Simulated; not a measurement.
# Au4Cd4, PBE0: a self-consistent calculation at fixed positions

Program: an electronic-structure code (development build), plane waves with its own PAW datasets. The cell is a known structure type with other elements put in, at an estimated volume. It was generated, and needn't be a real material.

## Input

Lengths are in Å, energies in eV and positions fractional. Keys for the starting density, mixing and convergence are left out.

```yaml
crystal:
  lattice:
    - [3.805181, 0.0, 0.0]
    - [0.0, 3.805181, 0.0]
    - [0.0, 0.0, 12.010377]
  atoms:
    - { symbol: Au, position: [0.0, 0.0, 0.0] }
    - { symbol: Au, position: [0.5, 0.0, 0.5] }
    - { symbol: Au, position: [0.5, 0.5, 0.0] }
    - { symbol: Au, position: [0.0, 0.5, 0.5] }
    - { symbol: Cd, position: [0.25, 0.25, 0.153] }
    - { symbol: Cd, position: [0.25, 0.25, 0.653] }
    - { symbol: Cd, position: [0.75, 0.75, 0.347] }
    - { symbol: Cd, position: [0.75, 0.75, 0.847] }
kpoints:
  mp_grid: { grid: [3, 3, 1], shift: [0, 0, 0] }
magnetization:
  spin_polarized: false
scf:
  occupations: { method: fermi_dirac }
hamiltonian:
  pseudopotentials: { kind: paw }
  xc: pbe0
basis:
  ecutwfc: 420
```

## Result

The hybrid ran on the mesh above. Its free energy and density were then corrected to a 5×5×2 mesh, by adding the change that a PBE run showed between the two meshes.

- Free energy: -85617.5399 eV per cell, -10702.1925 eV per atom (its zero depends on the PAW datasets)
- Valence electrons: 156
- k-points at the start of the run: 3
- Spin: not polarised

Electrons near each atom are the smooth valence density's integral over a sphere (radii in Å: Au 1.40, Cd 1.40). The spheres may overlap, only waves up to 11 Å⁻¹ are summed, and the values aren't ionic charges.

| Atom | Electrons |
|---|---|
| Au 1 | 18.38 |
| Au 2 | 18.38 |
| Au 3 | 18.38 |
| Au 4 | 18.38 |
| Cd 5 | 19.18 |
| Cd 6 | 19.18 |
| Cd 7 | 19.18 |
| Cd 8 | 19.18 |

Long-wave Fourier components of the smooth valence density, as its integral over the cell times exp(-iG·r), in electrons:

| h k l | d, Å | Re | Im |
|---|---|---|---|
| 0 0 2 | 6.005 | 42.3 | 0.00 |
| 0 1 2 | 3.214 | -52.7 | 0.00 |
| 0 1 -2 | 3.214 | 52.7 | 0.00 |
| 1 0 2 | 3.214 | -52.7 | 0.00 |
| 1 0 -2 | 3.214 | 52.7 | 0.00 |
| 0 0 4 | 3.003 | 5.72 | 0.00 |
| 1 1 0 | 2.691 | -49.7 | 0.00 |
| 1 -1 0 | 2.691 | 49.7 | 0.00 |
| 1 1 1 | 2.626 | 41.0 | 0.00 |
| 1 1 -1 | 2.626 | 41.0 | 0.00 |
| 1 -1 1 | 2.626 | 41.0 | 0.00 |
| 1 -1 -1 | 2.626 | 41.0 | 0.00 |
| 1 1 2 | 2.455 | 15.8 | 0.00 |
| 1 1 -2 | 2.455 | 15.8 | 0.00 |

This state isn't known to be the ground state.
